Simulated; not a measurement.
# Co2Ca2N2, r2SCAN0: a self-consistent calculation at fixed positions

Program: an electronic-structure code (development build), plane waves with its own PAW datasets. The cell is a known structure type with other elements put in, at an estimated volume. It was generated, and needn't be a real material.

## Input

Lengths are in Å, energies in eV and positions fractional. Keys for the starting density, mixing and convergence are left out.

```yaml
crystal:
  lattice:
    - [3.400471, 0.0, 0.0]
    - [0.0, 3.400471, 0.0]
    - [0.0, 0.0, 7.199092]
  atoms:
    - { symbol: Co, position: [0.0, 0.5, 0.0839], spin: 3.0 }
    - { symbol: Co, position: [0.5, 0.0, 0.9161], spin: 3.0 }
    - { symbol: Ca, position: [0.0, 0.5, 0.6503] }
    - { symbol: Ca, position: [0.5, 0.0, 0.3497] }
    - { symbol: "N", position: [0.0, 0.5, 0.33] }
    - { symbol: "N", position: [0.5, 0.0, 0.67] }
kpoints:
  mp_grid: { grid: [5, 5, 3], shift: [0, 0, 0] }
magnetization:
  spin_polarized: true
scf:
  occupations: { method: fermi_dirac, width: 0.0413 }
hamiltonian:
  pseudopotentials: { kind: paw }
  xc: r2scan0
basis:
  ecutwfc: 500
```

## Result

- Free energy: -14672.5036 eV per cell, -2445.4173 eV per atom (its zero depends on the PAW datasets)
- Energy extrapolated to zero smearing: -14672.5020 eV per cell
- Valence electrons: 64
- k-points at the start of the run: 12
- Spin: collinear
- Total spin moment of the cell: about 6.0 μB

Electrons near each atom are the smooth valence density's integral over a sphere (radii in Å: Co 1.39, Ca 1.40, N 1.02). The spheres may overlap, only waves up to 11 Å⁻¹ are summed, and the values aren't ionic charges. The spin moments are the program's own, from other spheres that don't overlap.

| Atom | Electrons | Spin moment, μB |
|---|---|---|
| Co 1 | 16.73 | 2.40 |
| Co 2 | 16.73 | 2.40 |
| Ca 3 | 8.77 | 0.02 |
| Ca 4 | 8.77 | 0.02 |
| N 5 | 5.00 | 0.35 |
| N 6 | 5.00 | 0.35 |

Long-wave Fourier components of the smooth valence density, as its integral over the cell times exp(-iG·r), in electrons:

| h k l | d, Å | Re | Im |
|---|---|---|---|
| 0 0 1 | 7.199 | 12.7 | 0.00 |
| 0 0 2 | 3.599 | 4.99 | 0.00 |
| 0 1 1 | 3.075 | 0.00 | 9.62 |
| 0 1 -1 | 3.075 | 0.00 | -9.62 |
| 1 0 1 | 3.075 | 0.00 | -9.62 |
| 1 0 -1 | 3.075 | 0.00 | 9.62 |
| 0 1 2 | 2.472 | 0.00 | 23.4 |
| 0 1 -2 | 2.472 | 0.00 | -23.4 |
| 1 0 2 | 2.472 | 0.00 | -23.4 |
| 1 0 -2 | 2.472 | 0.00 | 23.4 |
| 1 1 0 | 2.405 | -36.5 | 0.00 |
| 1 -1 0 | 2.405 | -36.5 | 0.00 |
| 0 0 3 | 2.400 | 14.2 | 0.00 |
| 1 1 1 | 2.281 | -10.5 | 0.00 |

This state isn't known to be the ground state. A hybrid can settle in a wrong state on a partly filled d or f shell, so these values are doubtful.
